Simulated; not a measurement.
# PrKTe2, a composed functional +U: a self-consistent calculation at fixed positions

Program: an electronic-structure code (development build), plane waves with its own PAW datasets. The cell matches entry 1533751 of the Crystallography Open Database, at 1.032 times its volume per atom.

## Input

Lengths are in Å, energies in eV and positions fractional. Keys for the starting density, mixing and convergence are left out.

```yaml
crystal:
  lattice:
    - [4.645731, 0.0, 0.0]
    - [-2.322865, 4.023322, 0.0]
    - [0.0, -2.682211, 8.218344]
  atoms:
    - { symbol: Pr, position: [0.0, 0.0, 0.0] }
    - { symbol: K, position: [0.5, 0.0, 0.5] }
    - { symbol: Te, position: [0.26121, 0.52242, 0.78363] }
    - { symbol: Te, position: [0.73879, 0.47758, 0.21637] }
kpoints:
  mp_grid: { grid: [5, 5, 3], shift: [0.0, 0.5, 0.5] }
magnetization:
  spin_polarized: false
scf:
  occupations: { method: gaussian, width: 0.054 }
hamiltonian:
  pseudopotentials: { kind: paw }
  xc: { exchange: rpw86, correlation: pbe }
  hubbard:
    projectors: all-electron-ortho-atomic
    sites: [{ species: Pr, l: f, u_eff: 4.37 }]
basis:
  ecutwfc: 420
```

## Result

- Free energy: -22615.9308 eV per cell, -5653.9827 eV per atom (its zero depends on the PAW datasets)
- Energy extrapolated to zero smearing: -22615.9308 eV per cell
- Valence electrons: 54
- k-points at the start of the run: 24
- Spin: not polarised

Electrons near each atom are the smooth valence density's integral over a sphere (radii in Å: Pr 1.40, K 1.40, Te 1.40). The spheres may overlap, only waves up to 11 Å⁻¹ are summed, and the values aren't ionic charges.

| Atom | Electrons |
|---|---|
| Pr 1 | 10.27 |
| K 2 | 7.83 |
| Te 3 | 14.21 |
| Te 4 | 14.21 |

Eigenvalues of the Hubbard occupation matrices (for one spin):

- Pr 1 4f: 0.00 0.00 0.01 0.02 0.02 0.02 1.00

Long-wave Fourier components of the smooth valence density, as its integral over the cell times exp(-iG·r), in electrons:

| h k l | d, Å | Re | Im |
|---|---|---|---|
| 0 0 1 | 8.218 | 9.40 | 0.00 |
| 0 0 2 | 4.109 | -7.51 | 0.00 |
| 0 1 -1 | 3.971 | -0.25 | 0.00 |
| 1 -1 0 | 3.971 | -0.25 | 0.00 |
| 1 0 0 | 3.971 | -0.25 | 0.00 |
| 0 1 0 | 3.825 | -9.09 | 0.00 |
| 1 0 -1 | 3.825 | -9.10 | 0.00 |
| 1 -1 1 | 3.825 | -9.10 | 0.00 |
| 1 -1 -1 | 3.369 | 31.9 | 0.00 |
| 0 1 -2 | 3.369 | 31.9 | 0.00 |
| 1 0 1 | 3.369 | 31.9 | 0.00 |
| 0 1 1 | 3.117 | -6.11 | 0.00 |
| 1 0 -2 | 3.117 | -6.11 | 0.00 |
| 1 -1 2 | 3.117 | -6.11 | 0.00 |

This state isn't known to be the ground state.
